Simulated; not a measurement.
# TmSe6, PBE +U: a self-consistent calculation at fixed positions

Program: an electronic-structure code (development build), plane waves with its own PAW datasets. The cell is a known structure type with other elements put in, at an estimated volume. It was generated, and needn't be a real material.

## Input

Lengths are in Å, energies in eV and positions fractional. Keys for the starting density, mixing and convergence are left out.

```yaml
crystal:
  lattice:
    - [5.82007844, 0.0, 0.0]
    - [0.0, 5.82007844, 0.0]
    - [0.0, 0.0, 5.82007844]
  atoms:
    - { symbol: Tm, position: [0.0, 0.0, 0.0] }
    - { symbol: Se, position: [0.207, 0.5, 0.5] }
    - { symbol: Se, position: [0.5, 0.207, 0.5] }
    - { symbol: Se, position: [0.793, 0.5, 0.5] }
    - { symbol: Se, position: [0.5, 0.793, 0.5] }
    - { symbol: Se, position: [0.5, 0.5, 0.207] }
    - { symbol: Se, position: [0.5, 0.5, 0.793] }
kpoints:
  mp_grid: { grid: [3, 3, 3], shift: [0.0, 0.0, 0.0] }
magnetization:
  spin_polarized: true
scf:
  occupations: { method: fermi_dirac }
hamiltonian:
  pseudopotentials: { kind: paw }
  xc: pbe
  hubbard:
    projectors: atomic
    sites: [{ species: Tm, l: f, u_eff: 4.47 }]
    double_counting: amf
basis:
  ecutwfc: 420
```

## Result

- Free energy: -45718.0865 eV per cell, -6531.1552 eV per atom (its zero depends on the PAW datasets)
- Energy extrapolated to zero smearing: -45717.9691 eV per cell
- Valence electrons: 119
- k-points at the start of the run: 14 (the crystal's symmetry wasn't imposed)
- Spin: collinear
- Total spin moment of the cell: about 1.1 μB

Electrons near each atom are the smooth valence density's integral over a sphere (radii in Å: Tm 1.40, Se 1.40). The spheres may overlap, only waves up to 11 Å⁻¹ are summed, and the values aren't ionic charges. The spin moments are the program's own, from other spheres that don't overlap.

| Atom | Electrons | Spin moment, μB |
|---|---|---|
| Tm 1 | 20.70 | 1.04 |
| Se 2 | 15.42 | 0.01 |
| Se 3 | 15.42 | 0.01 |
| Se 4 | 15.42 | 0.01 |
| Se 5 | 15.42 | 0.01 |
| Se 6 | 15.42 | 0.01 |
| Se 7 | 15.42 | 0.01 |

Eigenvalues of the Hubbard occupation matrices (spin up; spin down):

- Tm 1 4f: 1.00 1.00 1.00 1.00 1.00 1.00 1.00; 0.00 1.00 1.00 1.00 1.00 1.00 1.00

Long-wave Fourier components of the smooth valence density, as its integral over the cell times exp(-iG·r), in electrons:

| h k l | d, Å | Re | Im |
|---|---|---|---|
| 0 0 1 | 5.820 | -29.1 | 0.00 |
| 0 1 0 | 5.820 | -29.1 | 0.00 |
| 1 0 0 | 5.820 | -29.1 | 0.00 |
| 0 1 1 | 4.115 | 30.0 | 0.00 |
| 0 1 -1 | 4.115 | 30.0 | 0.00 |
| 1 0 1 | 4.115 | 30.0 | 0.00 |
| 1 0 -1 | 4.115 | 30.0 | 0.00 |
| 1 1 0 | 4.115 | 30.0 | 0.00 |
| 1 -1 0 | 4.115 | 30.0 | 0.00 |
| 1 1 1 | 3.360 | 35.3 | 0.00 |
| 1 1 -1 | 3.360 | 35.3 | 0.00 |
| 1 -1 1 | 3.360 | 35.3 | 0.00 |
| 1 -1 -1 | 3.360 | 35.3 | 0.00 |
| 0 0 2 | 2.910 | 39.8 | 0.00 |

This state isn't known to be the ground state. An open f shell has many self-consistent states, and a run often ends in a higher one.
